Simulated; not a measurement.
# Sr4Au3AgAl2, r2SCAN: a self-consistent calculation at fixed positions

Program: an electronic-structure code (development build), plane waves with its own PAW datasets. The cell is a crystal's, with a point defect. It was generated, and needn't be a real material.

## Input

Lengths are in Å, energies in eV and positions fractional. Keys for the starting density, mixing and convergence are left out.

```yaml
crystal:
  lattice:
    - [-5.483877, 0.081539, 3.132275]
    - [5.462893, -0.001369, 3.096115]
    - [-0.072517, 8.146107, 3.217546]
  atoms:
    - { symbol: Sr, position: [0.30928, 0.629014, 0.103665] }
    - { symbol: Sr, position: [0.777609, 0.40919, 0.950773] }
    - { symbol: Sr, position: [0.423627, 0.558046, 0.602271] }
    - { symbol: Sr, position: [0.156715, 0.996103, 0.37589] }
    - { symbol: Au, position: [0.760815, 0.074854, 0.237125] }
    - { symbol: Au, position: [0.370361, 0.059344, 0.727048] }
    - { symbol: Au, position: [0.864864, 0.983271, 0.769886] }
    - { symbol: Ag, position: [0.732273, 0.593452, 0.241657] }
    - { symbol: Al, position: [0.014195, 0.999206, 0.9856] }
    - { symbol: Al, position: [0.738976, 0.28367, 0.468491] }
kpoints:
  mp_grid: { grid: [4, 4, 3], shift: [0.5, 0.5, 0.0] }
magnetization:
  spin_polarized: false
scf:
  occupations: { method: fermi_dirac }
  lower_state_search: "off"
hamiltonian:
  pseudopotentials: { kind: paw }
  xc: r2scan
basis:
  ecutwfc: 500
```

## Result

- Free energy: -62400.2409 eV per cell, -6240.0241 eV per atom (its zero depends on the PAW datasets)
- Energy extrapolated to zero smearing: -62400.1506 eV per cell
- Valence electrons: 122
- k-points at the start of the run: 24
- Spin: not polarised

Electrons near each atom are the smooth valence density's integral over a sphere (radii in Å: Sr 1.40, Au 1.40, Ag 1.40, Al 1.40). The spheres may overlap, only waves up to 11 Å⁻¹ are summed, and the values aren't ionic charges.

| Atom | Electrons |
|---|---|
| Sr 1 | 8.02 |
| Sr 2 | 8.06 |
| Sr 3 | 8.02 |
| Sr 4 | 8.01 |
| Au 5 | 17.96 |
| Au 6 | 17.93 |
| Au 7 | 17.95 |
| Ag 8 | 18.26 |
| Al 9 | 2.36 |
| Al 10 | 2.11 |

Long-wave Fourier components of the smooth valence density, as its integral over the cell times exp(-iG·r), in electrons:

| h k l | d, Å | Re | Im |
|---|---|---|---|
| 0 0 1 | 8.103 | 4.13 | -4.20 |
| 1 -1 0 | 5.473 | 11.0 | -2.02 |
| 1 0 1 | 5.193 | 30.0 | 7.67 |
| 0 1 1 | 5.144 | 1.49 | 23.3 |
| 1 0 0 | 5.101 | -3.33 | 25.3 |
| 0 1 0 | 5.098 | 22.3 | -0.03 |
| 1 -1 1 | 4.567 | -3.57 | 6.62 |
| 1 -1 -1 | 4.504 | -11.3 | 1.97 |
| 0 0 2 | 4.052 | -46.3 | -5.85 |
| 1 0 2 | 3.887 | -7.77 | -9.26 |
| 0 1 2 | 3.847 | -25.8 | 11.2 |
| 0 1 -1 | 3.791 | -13.6 | -19.7 |
| 1 0 -1 | 3.773 | -16.5 | 13.6 |
| 1 -1 2 | 3.280 | -0.59 | 3.64 |

This state isn't known to be the ground state.
